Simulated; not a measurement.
# KAg2PS4, PBE: a self-consistent calculation at fixed positions

Program: an electronic-structure code (development build), plane waves with its own PAW datasets. The cell is strained, with displaced atoms. It was generated, and needn't be a real material.

## Input

Lengths are in Å, energies in eV and positions fractional. Keys for the starting density, mixing and convergence are left out.

```yaml
crystal:
  lattice:
    - [-3.287027, 3.386454, 3.901334]
    - [3.33324, -3.275023, 3.848268]
    - [3.377476, 3.365472, -3.810666]
  atoms:
    - { symbol: K, position: [0.4928, 0.520931, 0.004352] }
    - { symbol: Ag, position: [0.752508, 0.263121, 0.49416] }
    - { symbol: Ag, position: [0.246377, 0.75654, 0.507148] }
    - { symbol: P, position: [0.993907, 0.96791, 0.978349] }
    - { symbol: S, position: [0.309526, 0.3037, 0.346999] }
    - { symbol: S, position: [0.703631, 0.042632, 0.011297] }
    - { symbol: S, position: [0.972412, 0.958331, 0.64495] }
    - { symbol: S, position: [0.064595, 0.692401, 0.0106] }
kpoints:
  mp_grid: { grid: [4, 4, 4], shift: [0.5, 0.0, 0.0] }
magnetization:
  spin_polarized: false
scf:
  occupations: { method: fermi_dirac }
  lower_state_search: "off"
hamiltonian:
  pseudopotentials: { kind: paw }
  xc: pbe
basis:
  ecutwfc: 420
```

## Result

- Free energy: -21085.7661 eV per cell, -2635.7208 eV per atom (its zero depends on the PAW datasets)
- Energy extrapolated to zero smearing: -21085.7661 eV per cell
- Valence electrons: 76
- k-points at the start of the run: 32
- Spin: not polarised

Electrons near each atom are the smooth valence density's integral over a sphere (radii in Å: K 1.40, Ag 1.40, P 1.39, S 1.32). The spheres may overlap, only waves up to 11 Å⁻¹ are summed, and the values aren't ionic charges.

| Atom | Electrons |
|---|---|
| K 1 | 7.85 |
| Ag 2 | 17.95 |
| Ag 3 | 17.98 |
| P 4 | 6.09 |
| S 5 | 5.43 |
| S 6 | 5.56 |
| S 7 | 5.60 |
| S 8 | 5.71 |

Long-wave Fourier components of the smooth valence density, as the integral over the cell of the density times exp(-iG·r), in electrons:

| h k l | d, Å | Re | Im |
|---|---|---|---|
| 1 0 0 | 5.159 | 2.66 | -1.10 |
| 0 1 0 | 5.099 | 1.31 | 1.53 |
| 1 0 -1 | 5.044 | -0.67 | -1.05 |
| 0 1 -1 | 5.020 | 3.53 | 1.11 |
| 0 0 1 | 4.822 | -18.4 | -0.37 |
| 1 -1 0 | 4.696 | -18.5 | -1.36 |
| 1 1 -1 | 3.873 | -22.1 | 1.55 |
| 1 -1 1 | 3.374 | 27.4 | 3.22 |
| 1 -1 -1 | 3.354 | 26.8 | 2.92 |
| 1 1 0 | 3.062 | 32.8 | 6.85 |
| 2 0 -1 | 3.005 | 30.5 | -7.68 |
| 1 1 -2 | 2.980 | 31.5 | 6.94 |
| 0 2 -1 | 2.971 | 31.2 | -11.8 |
| 1 0 1 | 2.865 | -4.32 | 5.19 |

This state isn't known to be the ground state.
